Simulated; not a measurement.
# O4Br2Cd2Bi2, PBE: a self-consistent calculation at fixed positions

Program: an electronic-structure code (development build), plane waves with its own PAW datasets. The cell is a known structure type with other elements put in, at an estimated volume. It was generated, and needn't be a real material. It carries a charge of +1 e.

## Input

Lengths are in Å, energies in eV and positions fractional. Keys for the starting density, mixing and convergence are left out.

```yaml
crystal:
  lattice:
    - [7.759917, 0.0, 0.0]
    - [0.0, 4.233603, 0.0]
    - [-1.238531, 0.0, 6.071815]
  atoms:
    - { symbol: O, position: [0.864, 0.25, 0.513], spin: 0.1 }
    - { symbol: O, position: [0.136, 0.75, 0.487], spin: 0.1 }
    - { symbol: O, position: [0.4, 0.25, 0.555], spin: 0.1 }
    - { symbol: O, position: [0.6, 0.75, 0.445], spin: 0.1 }
    - { symbol: Br, position: [0.8182, 0.75, 0.036], spin: 0.1 }
    - { symbol: Br, position: [0.1818, 0.25, 0.964], spin: 0.1 }
    - { symbol: Cd, position: [0.9092, 0.75, 0.6637], spin: 0.1 }
    - { symbol: Cd, position: [0.0908, 0.25, 0.3363], spin: 0.1 }
    - { symbol: Bi, position: [0.5954, 0.25, 0.3101], spin: 0.1 }
    - { symbol: Bi, position: [0.4046, 0.75, 0.6899], spin: 0.1 }
kpoints:
  mp_grid: { grid: [3, 4, 3], shift: [0.5, 0.5, 0.0] }
magnetization:
  spin_polarized: true
scf:
  occupations: { method: fermi_dirac, width: 0.0693 }
hamiltonian:
  pseudopotentials: { kind: paw }
  xc: pbe
basis:
  ecutwfc: 420
total_charge: 1.0
```

## Result

- Free energy: -49146.2172 eV per cell, -4914.6217 eV per atom (its zero depends on the PAW datasets)
- Energy extrapolated to zero smearing: -49146.1539 eV per cell
- Valence electrons: 107
- k-points at the start of the run: 10
- Spin: collinear, with every site's spin moment under 0.01 μB

Electrons near each atom are the smooth valence density's integral over a sphere (radii in Å: O 0.95, Br 1.40, Cd 1.40, Bi 1.40). The spheres may overlap, only waves up to 11 Å⁻¹ are summed, and the values aren't ionic charges.

| Atom | Electrons |
|---|---|
| O 1 | 5.55 |
| O 2 | 5.55 |
| O 3 | 5.58 |
| O 4 | 5.58 |
| Br 5 | 6.03 |
| Br 6 | 6.03 |
| Cd 7 | 18.63 |
| Cd 8 | 18.63 |
| Bi 9 | 12.61 |
| Bi 10 | 12.61 |

Long-wave Fourier components of the smooth valence density, as the integral over the cell of the density times exp(-iG·r), in electrons:

| h k l | d, Å | Re | Im |
|---|---|---|---|
| 1 0 0 | 7.603 | 12.8 | 0.00 |
| 0 0 1 | 6.072 | -38.3 | 0.00 |
| 1 0 -1 | 5.288 | -2.32 | 0.00 |
| 1 0 1 | 4.340 | -3.49 | 0.00 |
| 2 0 0 | 3.802 | 16.1 | 0.00 |
| 1 1 0 | 3.699 | -11.1 | 0.00 |
| 1 -1 0 | 3.699 | 11.1 | 0.00 |
| 2 0 -1 | 3.558 | 26.5 | 0.00 |
| 0 1 1 | 3.473 | -36.1 | 0.00 |
| 0 1 -1 | 3.473 | 36.1 | 0.00 |
| 1 1 -1 | 3.305 | 5.42 | 0.00 |
| 1 -1 -1 | 3.305 | -5.42 | 0.00 |
| 1 0 -2 | 3.036 | -5.54 | 0.00 |
| 0 0 2 | 3.036 | -3.21 | 0.00 |

This state isn't known to be the ground state.
